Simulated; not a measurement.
# Co4P4Ca2, r2SCAN: a self-consistent calculation at fixed positions

Program: an electronic-structure code (development build), plane waves with its own PAW datasets. The cell is disordered. It was generated, and needn't be a real material.

## Input

Lengths are in Å, energies in eV and positions fractional. Keys for the starting density, mixing and convergence are left out.

```yaml
crystal:
  lattice:
    - [5.525529, 0.199514, 0.520383]
    - [-1.283037, 5.62927, 0.1142]
    - [0.276553, 0.020962, 5.987445]
  atoms:
    - { symbol: Co, position: [0.000691, 0.810485, 0.306465] }
    - { symbol: Co, position: [0.968431, 0.341429, 0.70859] }
    - { symbol: Co, position: [0.102383, 0.386798, 0.26974] }
    - { symbol: Co, position: [0.51518, 0.463137, 0.91697] }
    - { symbol: P, position: [0.185332, 0.097691, 0.978793] }
    - { symbol: P, position: [0.155943, 0.670213, 0.93366] }
    - { symbol: P, position: [0.321315, 0.772581, 0.551244] }
    - { symbol: P, position: [0.956044, 0.905784, 0.709131] }
    - { symbol: Ca, position: [0.623164, 0.978714, 0.087074] }
    - { symbol: Ca, position: [0.5837, 0.410546, 0.4262] }
kpoints:
  mp_grid: { grid: [4, 3, 3], shift: [0.0, 0.5, 0.5] }
magnetization:
  spin_polarized: false
scf:
  occupations: { method: fermi_dirac }
  lower_state_search: "off"
hamiltonian:
  pseudopotentials: { kind: paw }
  xc: r2scan
basis:
  ecutwfc: 500
```

## Result

- Free energy: -27201.3430 eV per cell, -2720.1343 eV per atom (its zero depends on the PAW datasets)
- Energy extrapolated to zero smearing: -27201.1305 eV per cell
- Valence electrons: 108
- k-points at the start of the run: 19
- Spin: not polarised

Electrons near each atom are the smooth valence density's integral over a sphere (radii in Å: Co 1.39, P 1.39, Ca 1.40). The spheres may overlap, only waves up to 11 Å⁻¹ are summed, and the values aren't ionic charges.

| Atom | Electrons |
|---|---|
| Co 1 | 16.56 |
| Co 2 | 16.35 |
| Co 3 | 16.39 |
| Co 4 | 16.30 |
| P 5 | 4.65 |
| P 6 | 4.69 |
| P 7 | 4.47 |
| P 8 | 4.63 |
| Ca 9 | 8.50 |
| Ca 10 | 8.47 |

Long-wave Fourier components of the smooth valence density, as the integral over the cell of the density times exp(-iG·r), in electrons:

| h k l | d, Å | Re | Im |
|---|---|---|---|
| 0 0 1 | 5.931 | 4.53 | -8.27 |
| 0 1 0 | 5.671 | -23.5 | -8.64 |
| 1 0 0 | 5.401 | 20.2 | -3.79 |
| 1 -1 0 | 4.340 | 4.34 | 3.87 |
| 1 0 1 | 4.316 | -25.0 | -10.1 |
| 0 1 1 | 4.183 | 12.9 | -9.03 |
| 0 1 -1 | 4.020 | -11.6 | 5.75 |
| 1 0 -1 | 3.734 | -11.3 | 10.4 |
| 1 -1 1 | 3.655 | 2.63 | 0.66 |
| 1 1 0 | 3.589 | 5.44 | 5.15 |
| 1 -1 -1 | 3.367 | 12.6 | 6.77 |
| 1 1 1 | 3.250 | 23.2 | 16.0 |
| 0 0 2 | 2.965 | -17.6 | 15.1 |
| 1 1 -1 | 2.918 | -18.8 | -7.61 |

This state isn't known to be the ground state. Spin polarisation was switched off, and a magnetic state may lie much lower.
